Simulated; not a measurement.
# C6Sc2Al6, r2SCAN: a self-consistent calculation at fixed positions

Program: an electronic-structure code (development build), plane waves with its own PAW datasets. The cell is a slab in vacuum. It was generated, and needn't be a real material.

## Input

Lengths are in Å, energies in eV and positions fractional. Keys for the starting density, mixing and convergence are left out.

```yaml
crystal:
  lattice:
    - [16.561309, 0.0, 0.0]
    - [-0.019315, 3.305236, 0.0]
    - [0.0, 0.0, 13.067667]
  atoms:
    - { symbol: C, position: [0.248706, 0.784464, 0.203336] }
    - { symbol: C, position: [0.743987, 0.747067, 0.038704] }
    - { symbol: C, position: [0.591724, 0.720213, 0.187179] }
    - { symbol: C, position: [0.088537, 0.739921, 0.033811] }
    - { symbol: C, position: [0.917555, 0.740313, 0.193628] }
    - { symbol: C, position: [0.424222, 0.698762, 0.037776] }
    - { symbol: Sc, position: [0.008533, 0.265937, 0.108806] }
    - { symbol: Sc, position: [0.489522, 0.19053, 0.11247] }
    - { symbol: Al, position: [0.122846, 0.760781, 0.174496] }
    - { symbol: Al, position: [0.635264, 0.752949, 0.042925] }
    - { symbol: Al, position: [0.377689, 0.716651, 0.17322] }
    - { symbol: Al, position: [0.877721, 0.791161, 0.042331] }
    - { symbol: Al, position: [0.744808, 0.755414, 0.189366] }
    - { symbol: Al, position: [0.258159, 0.794889, 0.032393] }
kpoints:
  mp_grid: { grid: [1, 5, 1], shift: [0.0, 0.0, 0.0] }
magnetization:
  spin_polarized: false
scf:
  occupations: { method: fermi_dirac }
  lower_state_search: "off"
hamiltonian:
  pseudopotentials: { kind: paw }
  xc: r2scan
basis:
  ecutwfc: 500
```

## Result

- Free energy: -9010.0866 eV per cell, -643.5776 eV per atom (its zero depends on the PAW datasets)
- Energy extrapolated to zero smearing: -9009.9446 eV per cell
- Valence electrons: 64
- k-points at the start of the run: 3
- Spin: not polarised

Electrons near each atom are the smooth valence density's integral over a sphere (radii in Å: C 1.06, Sc 1.40, Al 1.40). The spheres may overlap, only waves up to 11 Å⁻¹ are summed, and the values aren't ionic charges.

| Atom | Electrons |
|---|---|
| C 1 | 3.37 |
| C 2 | 3.67 |
| C 3 | 3.34 |
| C 4 | 3.46 |
| C 5 | 3.28 |
| C 6 | 3.56 |
| Sc 7 | 9.72 |
| Sc 8 | 9.79 |
| Al 9 | 2.36 |
| Al 10 | 2.57 |
| Al 11 | 2.37 |
| Al 12 | 2.02 |
| Al 13 | 1.95 |
| Al 14 | 1.70 |

Long-wave Fourier components of the smooth valence density, as its integral over the cell times exp(-iG·r), in electrons:

| h k l | d, Å | Re | Im |
|---|---|---|---|
| 1 0 0 | 16.561 | -0.22 | -0.95 |
| 0 0 1 | 13.068 | 43.0 | -36.6 |
| 1 0 1 | 10.259 | -1.18 | 0.03 |
| 1 0 -1 | 10.259 | 0.77 | -0.42 |
| 2 0 0 | 8.280 | 14.9 | -0.49 |
| 2 0 1 | 6.995 | 11.8 | -9.94 |
| 2 0 -1 | 6.995 | 12.1 | 9.08 |
| 0 0 2 | 6.534 | 6.47 | -38.2 |
| 1 0 2 | 6.078 | -0.54 | 1.33 |
| 1 0 -2 | 6.078 | 0.60 | 0.35 |
| 3 0 0 | 5.520 | 0.85 | -3.71 |
| 2 0 2 | 5.129 | 3.01 | -15.7 |
| 2 0 -2 | 5.129 | 3.49 | 15.2 |
| 3 0 1 | 5.085 | 3.39 | -8.07 |

This state isn't known to be the ground state.
